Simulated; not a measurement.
# Ti2S6Ba2, HSE06: a self-consistent calculation at fixed positions

Program: an electronic-structure code (development build), plane waves with its own PAW datasets. The cell is strained, with displaced atoms. It was generated, and needn't be a real material.

## Input

Lengths are in Å, energies in eV and positions fractional. Keys for the starting density, mixing and convergence are left out.

```yaml
crystal:
  lattice:
    - [6.614147, 0.02887, -0.02735]
    - [-3.282071, 5.665805, 0.027698]
    - [-0.023471, 0.013896, 5.598421]
  atoms:
    - { symbol: Ti, position: [0.999918, 0.010184, 0.994679] }
    - { symbol: Ti, position: [0.012341, 0.023613, 0.515169] }
    - { symbol: S, position: [0.16124, 0.318672, 0.244469] }
    - { symbol: S, position: [0.829517, 0.153722, 0.7565] }
    - { symbol: S, position: [0.662744, 0.838317, 0.256113] }
    - { symbol: S, position: [0.838649, 0.684922, 0.742856] }
    - { symbol: S, position: [0.173487, 0.839219, 0.276223] }
    - { symbol: S, position: [0.307671, 0.148432, 0.74782] }
    - { symbol: Ba, position: [0.329251, 0.680384, 0.75201] }
    - { symbol: Ba, position: [0.657211, 0.328097, 0.250998] }
kpoints:
  mp_grid: { grid: [2, 2, 2], shift: [0, 0, 0] }
magnetization:
  spin_polarized: false
scf:
  occupations: { method: methfessel_paxton, width: 0.0154 }
hamiltonian:
  pseudopotentials: { kind: paw }
  xc: hse06
basis:
  ecutwfc: 420
```

## Result

The hybrid ran on the mesh above. Its free energy and density were then corrected to a 3×3×3 mesh, by adding the change that a PBE run showed between the two meshes.

- Free energy: -22338.6745 eV per cell, -2233.8675 eV per atom (its zero depends on the PAW datasets)
- Valence electrons: 80
- k-points at the start of the run: 8
- Spin: not polarised

Electrons near each atom are the smooth valence density's integral over a sphere (radii in Å: Ti 1.40, S 1.32, Ba 1.40). The spheres may overlap, only waves up to 11 Å⁻¹ are summed, and the values aren't ionic charges.

| Atom | Electrons |
|---|---|
| Ti 1 | 11.53 |
| Ti 2 | 11.70 |
| S 3 | 5.58 |
| S 4 | 5.61 |
| S 5 | 5.45 |
| S 6 | 5.55 |
| S 7 | 5.47 |
| S 8 | 5.67 |
| Ba 9 | 7.33 |
| Ba 10 | 7.32 |

Long-wave Fourier components of the smooth valence density, as the integral over the cell of the density times exp(-iG·r), in electrons:

| h k l | d, Å | Re | Im |
|---|---|---|---|
| 1 0 0 | 5.738 | 18.5 | -1.49 |
| 1 -1 0 | 5.694 | 18.3 | 1.28 |
| 0 1 0 | 5.680 | 20.6 | -1.39 |
| 0 0 1 | 5.598 | -0.83 | 1.24 |
| 1 0 -1 | 4.016 | -2.63 | -1.32 |
| 1 -1 -1 | 4.011 | 2.58 | -0.28 |
| 1 0 1 | 3.998 | 2.38 | 3.28 |
| 0 1 1 | 3.997 | -3.64 | 1.55 |
| 0 1 -1 | 3.977 | 3.08 | -2.01 |
| 1 -1 1 | 3.973 | -2.27 | 2.08 |
| 2 -1 0 | 3.307 | 17.1 | 0.77 |
| 1 1 0 | 3.299 | 17.0 | -2.85 |
| 1 -2 0 | 3.274 | 16.8 | 3.72 |
| 2 0 0 | 2.869 | 3.01 | -1.88 |

This state isn't known to be the ground state.
